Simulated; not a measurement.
# Lu2N5C3, r2SCAN: a self-consistent calculation at fixed positions

Program: an electronic-structure code (development build), plane waves with its own PAW datasets. The cell is a crystal's, with a point defect. It was generated, and needn't be a real material.

## Input

Lengths are in Å, energies in eV and positions fractional. Keys for the starting density, mixing and convergence are left out.

```yaml
crystal:
  lattice:
    - [3.081575, 1.750655, 4.95859]
    - [-3.082455, 1.75956, 4.955858]
    - [0.007272, -3.403596, 4.917773]
  atoms:
    - { symbol: Lu, position: [0.169214, 0.170041, 0.17449] }
    - { symbol: Lu, position: [0.832276, 0.829075, 0.831245] }
    - { symbol: "N", position: [0.825154, 0.402769, 0.014304] }
    - { symbol: "N", position: [0.007234, 0.812343, 0.400201] }
    - { symbol: "N", position: [0.403394, 0.009517, 0.827466] }
    - { symbol: "N", position: [0.594776, 0.186807, 0.986026] }
    - { symbol: "N", position: [0.188013, 0.983753, 0.588432] }
    - { symbol: C, position: [0.296837, 0.002292, 0.70199] }
    - { symbol: C, position: [0.702352, 0.3028, 0.003438] }
    - { symbol: C, position: [0.994868, 0.700317, 0.307413] }
kpoints:
  mp_grid: { grid: [4, 4, 4], shift: [0.0, 0.0, 0.5] }
magnetization:
  spin_polarized: false
scf:
  occupations: { method: methfessel_paxton, width: 0.0105 }
  lower_state_search: "off"
hamiltonian:
  pseudopotentials: { kind: paw }
  xc: r2scan
basis:
  ecutwfc: 500
```

## Result

- Free energy: -32171.3745 eV per cell, -3217.1375 eV per atom (its zero depends on the PAW datasets)
- Energy extrapolated to zero smearing: -32171.3745 eV per cell
- Valence electrons: 87
- k-points at the start of the run: 32
- Spin: not polarised

Electrons near each atom are the smooth valence density's integral over a sphere (radii in Å: Lu 1.40, N 1.02, C 1.06). The spheres may overlap, only waves up to 11 Å⁻¹ are summed, and the values aren't ionic charges.

| Atom | Electrons |
|---|---|
| Lu 1 | 23.08 |
| Lu 2 | 22.99 |
| N 3 | 5.46 |
| N 4 | 5.60 |
| N 5 | 5.40 |
| N 6 | 5.39 |
| N 7 | 5.44 |
| C 8 | 5.14 |
| C 9 | 5.22 |
| C 10 | 4.66 |

Long-wave Fourier components of the smooth valence density, as its integral over the cell times exp(-iG·r), in electrons:

| h k l | d, Å | Re | Im |
|---|---|---|---|
| 0 1 0 | 5.000 | 30.0 | -2.25 |
| 1 0 0 | 4.991 | 22.9 | -0.42 |
| 1 1 1 | 4.944 | -30.7 | -3.64 |
| 0 0 1 | 4.850 | 24.4 | 3.16 |
| 1 0 1 | 4.297 | -24.3 | 3.68 |
| 0 1 1 | 4.287 | -23.2 | -4.18 |
| 1 1 0 | 4.264 | -18.8 | -2.16 |
| 1 -1 0 | 3.082 | 25.2 | -18.5 |
| 1 2 1 | 3.048 | -9.60 | 3.55 |
| 2 1 1 | 3.047 | -11.2 | -3.14 |
| 0 1 -1 | 3.007 | 25.5 | -17.5 |
| 1 0 -1 | 2.999 | 21.1 | 17.0 |
| 1 1 2 | 2.990 | -14.9 | -1.79 |
| 2 0 1 | 2.616 | -36.0 | -2.18 |

This state isn't known to be the ground state.
